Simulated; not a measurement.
# AsO6C3H3, LDA: a self-consistent calculation at fixed positions

Program: an electronic-structure code (development build), plane waves with its own PAW datasets. The cell is a known structure type with other elements put in, at an estimated volume, with no exact symmetry. It was generated, and needn't be a real material.

## Input

Lengths are in Å, energies in eV and positions fractional. Keys for the starting density, mixing and convergence are left out.

```yaml
crystal:
  lattice:
    - [5.12438102, 2.94193632, 1.42105846]
    - [-5.20436773, 3.14924082, 1.26586318]
    - [0.13953694, -6.06629952, 1.28733773]
  atoms:
    - { symbol: As, position: [0.497082, 0.503004, 0.486351] }
    - { symbol: O, position: [0.352944, 0.362869, 0.774637] }
    - { symbol: O, position: [0.779886, 0.378092, 0.376451] }
    - { symbol: O, position: [0.341536, 0.761008, 0.364773] }
    - { symbol: O, position: [0.07842, 0.079861, 0.794414] }
    - { symbol: O, position: [0.78916, 0.06592, 0.079491] }
    - { symbol: O, position: [0.085989, 0.82529, 0.075801] }
    - { symbol: C, position: [0.102537, 0.091826, 0.647433] }
    - { symbol: C, position: [0.628974, 0.074695, 0.084052] }
    - { symbol: C, position: [0.141367, 0.654663, 0.125257] }
    - { symbol: H, position: [0.860729, 0.861895, 0.360052] }
    - { symbol: H, position: [0.349315, 0.888235, 0.890464] }
    - { symbol: H, position: [0.85031, 0.340133, 0.831622] }
kpoints:
  mp_grid: { grid: [5, 5, 5], shift: [0.0, 0.0, 0.5] }
magnetization:
  spin_polarized: false
scf:
  occupations: { method: gaussian, width: 0.0186 }
  lower_state_search: "off"
hamiltonian:
  pseudopotentials: { kind: paw }
  xc: lda
basis:
  ecutwfc: 420
```

## Result

- Free energy: -8865.0114 eV per cell, -681.9240 eV per atom (its zero depends on the PAW datasets)
- Energy extrapolated to zero smearing: -8865.0114 eV per cell
- Valence electrons: 66
- k-points at the start of the run: 63
- Spin: not polarised

Electrons near each atom are the smooth valence density's integral over a sphere (radii in Å: As 1.40, O 0.95, C 1.06, H 0.66). The spheres may overlap, only waves up to 11 Å⁻¹ are summed, and the values aren't ionic charges.

| Atom | Electrons |
|---|---|
| As 1 | 13.16 |
| O 2 | 6.02 |
| O 3 | 5.85 |
| O 4 | 6.33 |
| O 5 | 6.40 |
| O 6 | 6.39 |
| O 7 | 5.73 |
| C 8 | 7.27 |
| C 9 | 6.86 |
| C 10 | 6.31 |
| H 11 | 0.92 |
| H 12 | 0.93 |
| H 13 | 0.75 |

Long-wave Fourier components of the smooth valence density, as its integral over the cell times exp(-iG·r), in electrons:

| h k l | d, Å | Re | Im |
|---|---|---|---|
| 0 1 -1 | 5.326 | 9.51 | -1.33 |
| 1 -1 0 | 5.160 | 9.23 | 0.58 |
| 1 0 -1 | 5.143 | 7.64 | -1.59 |
| 1 0 0 | 3.667 | -3.48 | -4.58 |
| 0 0 1 | 3.624 | -3.90 | -3.48 |
| 0 1 0 | 3.616 | -2.77 | -2.03 |
| 1 -2 1 | 3.045 | -4.31 | 3.29 |
| 1 1 -2 | 3.035 | -3.24 | 1.43 |
| 1 -1 1 | 3.028 | -9.59 | 17.0 |
| 1 1 -1 | 3.013 | -10.9 | 18.4 |
| 2 -1 -1 | 2.943 | -5.60 | -4.30 |
| 1 -1 -1 | 2.906 | -9.13 | -15.4 |
| 0 2 -2 | 2.663 | 19.0 | 1.47 |
| 0 1 -2 | 2.614 | -7.36 | 14.4 |

This state isn't known to be the ground state.
